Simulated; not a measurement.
# Cl6PtNa2H6, r2SCAN: a self-consistent calculation at fixed positions

Program: an electronic-structure code (development build), plane waves with its own PAW datasets. The cell is a known structure type with other elements put in, at an estimated volume. It was generated, and needn't be a real material.

## Input

Lengths are in Å, energies in eV and positions fractional. Keys for the starting density, mixing and convergence are left out.

```yaml
crystal:
  lattice:
    - [3.485676, 6.037363, 0.0]
    - [-3.485676, 6.037363, 0.0]
    - [0.0, 0.0, 5.684922]
  atoms:
    - { symbol: Cl, position: [0.296, 0.727, 0.256] }
    - { symbol: Cl, position: [0.977, 0.296, 0.256] }
    - { symbol: Cl, position: [0.727, 0.977, 0.256] }
    - { symbol: Cl, position: [0.704, 0.273, 0.744] }
    - { symbol: Cl, position: [0.023, 0.704, 0.744] }
    - { symbol: Cl, position: [0.273, 0.023, 0.744] }
    - { symbol: Pt, position: [0.0, 0.0, 0.0] }
    - { symbol: Na, position: [0.3333, 0.3334, 0.0] }
    - { symbol: Na, position: [0.6667, 0.6666, 0.0] }
    - { symbol: H, position: [0.346, 0.803, 0.404] }
    - { symbol: H, position: [0.851, 0.346, 0.404] }
    - { symbol: H, position: [0.803, 0.851, 0.404] }
    - { symbol: H, position: [0.654, 0.197, 0.596] }
    - { symbol: H, position: [0.149, 0.654, 0.596] }
    - { symbol: H, position: [0.197, 0.149, 0.596] }
kpoints:
  mp_grid: { grid: [3, 3, 3], shift: [0.0, 0.0, 0.5] }
magnetization:
  spin_polarized: false
scf:
  occupations: { method: gaussian, width: 0.0912 }
  lower_state_search: "off"
hamiltonian:
  pseudopotentials: { kind: paw }
  xc: r2scan
basis:
  ecutwfc: 500
```

## Result

- Free energy: -22104.5600 eV per cell, -1473.6373 eV per atom (its zero depends on the PAW datasets)
- Energy extrapolated to zero smearing: -22104.5488 eV per cell
- Valence electrons: 84
- k-points at the start of the run: 14
- Spin: not polarised

Electrons near each atom are the smooth valence density's integral over a sphere (radii in Å: Cl 1.28, Pt 1.40, Na 1.40, H 0.66). The spheres may overlap, only waves up to 11 Å⁻¹ are summed, and the values aren't ionic charges.

| Atom | Electrons |
|---|---|
| Cl 1 | 6.61 |
| Cl 2 | 6.61 |
| Cl 3 | 6.61 |
| Cl 4 | 6.61 |
| Cl 5 | 6.61 |
| Cl 6 | 6.61 |
| Pt 7 | 17.29 |
| Na 8 | 8.27 |
| Na 9 | 8.27 |
| H 10 | 1.00 |
| H 11 | 1.00 |
| H 12 | 1.00 |
| H 13 | 1.00 |
| H 14 | 1.00 |
| H 15 | 1.00 |

Long-wave Fourier components of the smooth valence density, as its integral over the cell times exp(-iG·r), in electrons:

| h k l | d, Å | Re | Im |
|---|---|---|---|
| 0 1 0 | 6.037 | 14.9 | 0.00 |
| 1 0 0 | 6.037 | 14.9 | 0.00 |
| 1 1 0 | 6.037 | 14.9 | 0.00 |
| 0 0 1 | 5.685 | 26.1 | 0.00 |
| 0 1 1 | 4.139 | 8.29 | 0.00 |
| 0 1 -1 | 4.139 | 3.37 | 0.00 |
| 1 0 1 | 4.139 | 8.30 | 0.00 |
| 1 0 -1 | 4.139 | 3.38 | 0.00 |
| 1 1 1 | 4.139 | 3.38 | 0.00 |
| 1 1 -1 | 4.139 | 8.30 | 0.00 |
| 1 -1 0 | 3.486 | 14.2 | 0.00 |
| 1 2 0 | 3.486 | 14.2 | 0.00 |
| 2 1 0 | 3.486 | 14.2 | 0.00 |
| 0 2 0 | 3.019 | -2.94 | 0.00 |

This state isn't known to be the ground state.
